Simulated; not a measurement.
# Se2Lu2F2, LDA with spin-orbit coupling: a self-consistent calculation at fixed positions

Program: an electronic-structure code (development build), plane waves with its own PAW datasets. The cell is a known structure type with other elements put in, at an estimated volume, with no exact symmetry. It was generated, and needn't be a real material.

## Input

Lengths are in Å, energies in eV and positions fractional. Keys for the starting density, mixing and convergence are left out.

```yaml
crystal:
  lattice:
    - [4.12612074, -0.01726634, 0.0356772]
    - [-2.07801279, 3.6522741, 0.05413372]
    - [-1.99435167, 1.39483833, 8.27573981]
  atoms:
    - { symbol: Se, position: [0.419334, 0.629232, 0.161967] }
    - { symbol: Se, position: [0.568211, 0.406175, 0.803749] }
    - { symbol: Lu, position: [0.458906, 0.418377, 0.505497] }
    - { symbol: F, position: [0.161958, 0.929963, 0.441997] }
    - { symbol: F, position: [0.861366, 0.135181, 0.514424] }
    - { symbol: Lu, position: [0.969481, 0.927351, 0.030876] }
kpoints:
  mp_grid: { grid: [5, 5, 2], shift: [0.0, 0.0, 0.0] }
magnetization:
  noncollinear: true
  spin_orbit: true
scf:
  occupations: { method: fermi_dirac }
hamiltonian:
  pseudopotentials: { kind: paw_fr }
  xc: lda
basis:
  ecutwfc: 420
```

## Result

- Free energy: -41381.8110 eV per cell, -6896.9685 eV per atom (its zero depends on the PAW datasets)
- Energy extrapolated to zero smearing: -41381.8110 eV per cell
- Valence electrons: 96
- k-points at the start of the run: 26
- Spin: spinor wavefunctions, with every site's spin moment under 0.01 μB

Electrons near each atom are the smooth valence density's integral over a sphere (radii in Å: Se 1.40, Lu 1.40, F 0.96). The spheres may overlap, only waves up to 11 Å⁻¹ are summed, and the values aren't ionic charges.

| Atom | Electrons |
|---|---|
| Se 1 | 15.38 |
| Se 2 | 15.14 |
| Lu 3 | 23.11 |
| F 4 | 6.75 |
| F 5 | 6.70 |
| Lu 6 | 22.98 |

Long-wave Fourier components of the smooth valence density, as its integral over the cell times exp(-iG·r), in electrons:

| h k l | d, Å | Re | Im |
|---|---|---|---|
| 0 0 1 | 8.264 | -0.58 | -4.02 |
| 0 0 2 | 4.132 | 33.0 | -9.35 |
| 0 1 0 | 3.582 | -8.63 | -0.80 |
| 1 -1 -1 | 3.568 | -12.8 | 2.07 |
| 1 0 0 | 3.557 | -14.4 | -2.55 |
| 0 1 1 | 3.533 | 33.1 | 14.0 |
| 1 -1 0 | 3.456 | 44.7 | -8.09 |
| 1 0 -1 | 3.404 | 30.6 | 13.1 |
| 1 0 1 | 3.146 | 8.67 | 0.75 |
| 1 -1 -2 | 3.121 | 8.04 | 1.06 |
| 0 1 -1 | 3.085 | -0.66 | 27.6 |
| 0 1 2 | 2.993 | 28.0 | -3.57 |
| 1 -1 1 | 2.909 | 17.5 | 2.24 |
| 1 0 -2 | 2.853 | 18.7 | -0.31 |

This state isn't known to be the ground state.
